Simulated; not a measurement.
# Co3I6, PBE: a self-consistent calculation at fixed positions

Program: an electronic-structure code (development build), plane waves with its own PAW datasets. The cell is a known structure type with other elements put in, then strained and with its atoms displaced. It was generated, and needn't be a real material.

## Input

Lengths are in Å, energies in eV and positions fractional. Keys for the starting density, mixing and convergence are left out.

```yaml
crystal:
  lattice:
    - [4.259652, -0.008402, -0.04958]
    - [-2.137103, 3.71126, 0.024528]
    - [-0.227796, -0.001392, 19.819305]
  atoms:
    - { symbol: Co, position: [0.981783, 0.953776, 0.996384] }
    - { symbol: Co, position: [0.021142, 0.041412, 0.328959] }
    - { symbol: Co, position: [0.607393, 0.321134, 0.66738] }
    - { symbol: I, position: [0.025534, 0.055697, 0.580954] }
    - { symbol: I, position: [0.353838, 0.663473, 0.080878] }
    - { symbol: I, position: [0.653475, 0.296672, 0.919414] }
    - { symbol: I, position: [0.295082, 0.691158, 0.757913] }
    - { symbol: I, position: [0.678889, 0.334226, 0.242129] }
    - { symbol: I, position: [0.350505, 0.693691, 0.423668] }
kpoints:
  mp_grid: { grid: [5, 5, 1], shift: [0.0, 0.5, 0.5] }
magnetization:
  spin_polarized: false
scf:
  occupations: { method: fermi_dirac }
  lower_state_search: "off"
hamiltonian:
  pseudopotentials: { kind: paw }
  xc: pbe
basis:
  ecutwfc: 420
```

## Result

- Free energy: -60452.0662 eV per cell, -6716.8962 eV per atom (its zero depends on the PAW datasets)
- Energy extrapolated to zero smearing: -60451.7338 eV per cell
- Valence electrons: 153
- k-points at the start of the run: 13
- Spin: not polarised

Electrons near each atom are the smooth valence density's integral over a sphere (radii in Å: Co 1.39, I 1.40). The spheres may overlap, only waves up to 11 Å⁻¹ are summed, and the values aren't ionic charges.

| Atom | Electrons |
|---|---|
| Co 1 | 15.99 |
| Co 2 | 15.84 |
| Co 3 | 15.90 |
| I 4 | 15.00 |
| I 5 | 14.97 |
| I 6 | 14.97 |
| I 7 | 14.97 |
| I 8 | 14.97 |
| I 9 | 14.97 |

Long-wave Fourier components of the smooth valence density, as the integral over the cell of the density times exp(-iG·r), in electrons:

| h k l | d, Å | Re | Im |
|---|---|---|---|
| 0 0 1 | 19.815 | 1.91 | 0.59 |
| 0 0 2 | 9.908 | 1.74 | -0.19 |
| 0 0 3 | 6.605 | 41.6 | 2.22 |
| 0 0 4 | 4.954 | 5.63 | 1.41 |
| 0 0 5 | 3.963 | 3.15 | -0.66 |
| 0 1 0 | 3.707 | 7.73 | -5.30 |
| 1 -1 0 | 3.699 | 1.42 | -2.82 |
| 1 0 0 | 3.687 | -1.08 | -3.47 |
| 1 -1 -1 | 3.650 | -16.1 | 4.01 |
| 0 1 -1 | 3.644 | -8.80 | 10.6 |
| 0 1 1 | 3.644 | -1.15 | -1.72 |
| 1 0 -1 | 3.638 | -4.09 | 18.4 |
| 1 -1 1 | 3.623 | 2.90 | -15.6 |
| 1 0 1 | 3.611 | -3.82 | -1.58 |

This state isn't known to be the ground state. Spin polarisation was switched off, and a magnetic state may lie much lower.
